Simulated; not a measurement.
# Si2Pt2Th, PBE: a self-consistent calculation at fixed positions

Program: an electronic-structure code (development build), plane waves with its own PAW datasets. The cell is a known structure type with other elements put in, at an estimated volume. It was generated, and needn't be a real material.

## Input

Lengths are in Å, energies in eV and positions fractional. Keys for the starting density, mixing and convergence are left out.

```yaml
crystal:
  lattice:
    - [0.0, 4.090693, 0.0]
    - [4.090693, 0.0, 0.0]
    - [2.045346, 2.045346, -5.032362]
  atoms:
    - { symbol: Si, position: [0.372, 0.372, 0.256] }
    - { symbol: Si, position: [0.628, 0.628, 0.744] }
    - { symbol: Pt, position: [0.75, 0.25, 0.5] }
    - { symbol: Pt, position: [0.25, 0.75, 0.5] }
    - { symbol: Th, position: [0.0, 0.0, 0.0] }
kpoints:
  mp_grid: { grid: [5, 5, 4], shift: [0.5, 0.5, 0.0] }
magnetization:
  spin_polarized: false
scf:
  occupations: { method: fermi_dirac, width: 0.0535 }
  lower_state_search: "off"
hamiltonian:
  pseudopotentials: { kind: paw }
  xc: pbe
basis:
  ecutwfc: 420
```

## Result

- Free energy: -39555.8382 eV per cell, -7911.1676 eV per atom (its zero depends on the PAW datasets)
- Energy extrapolated to zero smearing: -39555.8245 eV per cell
- Valence electrons: 56
- k-points at the start of the run: 33
- Spin: not polarised

Electrons near each atom are the smooth valence density's integral over a sphere (radii in Å: Si 1.40, Pt 1.40, Th 1.40). The spheres may overlap, only waves up to 11 Å⁻¹ are summed, and the values aren't ionic charges.

| Atom | Electrons |
|---|---|
| Si 1 | 4.06 |
| Si 2 | 4.06 |
| Pt 3 | 17.45 |
| Pt 4 | 17.45 |
| Th 5 | 8.58 |

Long-wave Fourier components of the smooth valence density, as its integral over the cell times exp(-iG·r), in electrons:

| h k l | d, Å | Re | Im |
|---|---|---|---|
| 0 0 1 | 5.032 | -22.1 | 0.00 |
| 0 1 0 | 3.790 | 3.14 | 0.00 |
| 0 1 1 | 3.790 | 3.14 | 0.00 |
| 1 0 0 | 3.790 | 3.14 | 0.00 |
| 1 0 1 | 3.790 | 3.14 | 0.00 |
| 1 1 1 | 2.893 | -15.6 | 0.00 |
| 1 -1 0 | 2.893 | -15.6 | 0.00 |
| 0 1 2 | 2.594 | 3.62 | 0.00 |
| 1 0 2 | 2.594 | 3.62 | 0.00 |
| 0 1 -1 | 2.594 | 3.63 | 0.00 |
| 1 0 -1 | 2.594 | 3.63 | 0.00 |
| 0 0 2 | 2.516 | 19.2 | 0.00 |
| 1 1 2 | 2.508 | 20.2 | 0.00 |
| 1 -1 1 | 2.508 | 20.2 | 0.00 |

This state isn't known to be the ground state.
